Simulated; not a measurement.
# Be2K2F7Pb, a composed functional: a self-consistent calculation at fixed positions

Program: an electronic-structure code (development build), plane waves with its own PAW datasets. The cell is a crystal's, with a point defect. It was generated, and needn't be a real material.

## Input

Lengths are in Å, energies in eV and positions fractional. Keys for the starting density, mixing and convergence are left out.

```yaml
crystal:
  lattice:
    - [5.282988, 0.027296, -0.020042]
    - [-2.617855, 4.57075, 0.010862]
    - [-2.658721, 1.515699, 6.714203]
  atoms:
    - { symbol: Be, position: [0.374226, 0.568913, 0.25406] }
    - { symbol: Be, position: [0.613471, 0.383762, 0.795831] }
    - { symbol: K, position: [0.222664, 0.819513, 0.607897] }
    - { symbol: K, position: [0.788977, 0.198635, 0.380932] }
    - { symbol: F, position: [0.323041, 0.590323, 0.016718] }
    - { symbol: F, position: [0.669181, 0.357444, 0.021823] }
    - { symbol: Pb, position: [0.990218, 0.01202, 0.976057] }
    - { symbol: F, position: [0.253061, 0.736337, 0.301672] }
    - { symbol: F, position: [0.286341, 0.303789, 0.253159] }
    - { symbol: F, position: [0.730693, 0.743262, 0.286506] }
    - { symbol: F, position: [0.739049, 0.2865, 0.684016] }
    - { symbol: F, position: [0.755903, 0.773648, 0.684585] }
kpoints:
  mp_grid: { grid: [4, 4, 3], shift: [0.0, 0.5, 0.5] }
magnetization:
  spin_polarized: false
scf:
  occupations: { method: fermi_dirac, width: 0.0549 }
  lower_state_search: "off"
hamiltonian:
  pseudopotentials: { kind: paw }
  xc: { exchange: r2scan, correlation: pbe }
basis:
  ecutwfc: 500
```

## Result

- Free energy: -20869.5999 eV per cell, -1739.1333 eV per atom (its zero depends on the PAW datasets)
- Energy extrapolated to zero smearing: -20869.5765 eV per cell
- Valence electrons: 85
- k-points at the start of the run: 24
- Spin: not polarised

Electrons near each atom are the smooth valence density's integral over a sphere (radii in Å: Be 1.31, K 1.40, F 0.96, Pb 1.40). The spheres may overlap, only waves up to 11 Å⁻¹ are summed, and the values aren't ionic charges.

| Atom | Electrons |
|---|---|
| Be 1 | 7.76 |
| Be 2 | 3.82 |
| K 3 | 7.89 |
| K 4 | 7.91 |
| F 5 | 6.81 |
| F 6 | 6.79 |
| Pb 7 | 11.73 |
| F 8 | 6.83 |
| F 9 | 6.98 |
| F 10 | 6.81 |
| F 11 | 6.81 |
| F 12 | 6.77 |

Long-wave Fourier components of the smooth valence density, as its integral over the cell times exp(-iG·r), in electrons:

| h k l | d, Å | Re | Im |
|---|---|---|---|
| 0 0 1 | 6.704 | 4.67 | -7.74 |
| 1 0 0 | 4.476 | 2.86 | 6.68 |
| 0 1 0 | 4.469 | 0.56 | 4.09 |
| 1 -1 -1 | 4.451 | 6.28 | 6.23 |
| 1 0 -1 | 4.191 | 12.0 | -7.35 |
| 0 1 1 | 4.172 | -3.95 | -0.27 |
| 1 -1 0 | 4.140 | 2.89 | 2.27 |
| 1 -1 -2 | 3.388 | 4.54 | -1.97 |
| 0 1 -1 | 3.387 | -2.48 | -10.3 |
| 1 0 1 | 3.382 | -8.52 | 0.22 |
| 0 0 2 | 3.352 | -3.94 | -1.99 |
| 1 0 -2 | 3.037 | 5.57 | -6.31 |
| 0 1 2 | 3.024 | 6.81 | -1.96 |
| 1 -1 1 | 3.006 | 18.2 | -2.08 |

This state isn't known to be the ground state.
